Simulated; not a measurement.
# BaCo2As2, ωPBEh: a self-consistent calculation at fixed positions

Program: an electronic-structure code (development build), plane waves with its own PAW datasets. The cell is a known structure type with other elements put in, at an estimated volume. It was generated, and needn't be a real material.

## Input

Lengths are in Å, energies in eV and positions fractional. Keys for the starting density, mixing and convergence are left out.

```yaml
crystal:
  lattice:
    - [-2.762418, 2.74308, 0.0]
    - [0.0, 2.74308, 6.376901]
    - [2.762418, 2.74308, 0.0]
  atoms:
    - { symbol: Ba, position: [0.0, 0.0, 0.0] }
    - { symbol: Co, position: [0.75, 0.5, 0.25] }
    - { symbol: Co, position: [0.25, 0.5, 0.75] }
    - { symbol: As, position: [0.64583, 0.70834, 0.64583] }
    - { symbol: As, position: [0.35417, 0.29166, 0.35417] }
kpoints:
  mp_grid: { grid: [3, 2, 3], shift: [0, 0, 0] }
magnetization:
  spin_polarized: false
scf:
  occupations: { method: fermi_dirac }
hamiltonian:
  pseudopotentials: { kind: paw }
  xc: wpbeh
basis:
  ecutwfc: 420
```

## Result

The hybrid ran on the mesh above. Its free energy and density were then corrected to a 5×3×5 mesh, by adding the change that a PBE run showed between the two meshes.

- Free energy: -25915.3823 eV per cell, -5183.0765 eV per atom (its zero depends on the PAW datasets)
- Valence electrons: 74
- k-points at the start of the run: 8
- Spin: not polarised

Electrons near each atom are the smooth valence density's integral over a sphere (radii in Å: Ba 1.40, Co 1.39, As 1.40). The spheres may overlap, only waves up to 11 Å⁻¹ are summed, and the values aren't ionic charges.

| Atom | Electrons |
|---|---|
| Ba 1 | 7.44 |
| Co 2 | 16.95 |
| Co 3 | 16.95 |
| As 4 | 14.35 |
| As 5 | 14.35 |

Long-wave Fourier components of the smooth valence density, as its integral over the cell times exp(-iG·r), in electrons:

| h k l | d, Å | Re | Im |
|---|---|---|---|
| 0 1 0 | 6.377 | -31.1 | 0.00 |
| 0 0 1 | 3.723 | -9.11 | 0.00 |
| 0 1 1 | 3.723 | -9.12 | 0.00 |
| 1 0 0 | 3.723 | -9.11 | 0.00 |
| 1 1 0 | 3.723 | -9.12 | 0.00 |
| 0 2 0 | 3.188 | 11.5 | 0.00 |
| 0 1 -1 | 2.871 | 21.0 | 0.00 |
| 0 2 1 | 2.871 | 21.0 | 0.00 |
| 1 2 0 | 2.871 | 21.0 | 0.00 |
| 1 -1 0 | 2.871 | 21.0 | 0.00 |
| 1 0 -1 | 2.762 | -2.28 | 0.00 |
| 1 1 1 | 2.743 | -2.35 | 0.00 |
| 1 1 -1 | 2.535 | 20.7 | 0.00 |
| 1 -1 -1 | 2.535 | 20.7 | 0.00 |

This state isn't known to be the ground state.
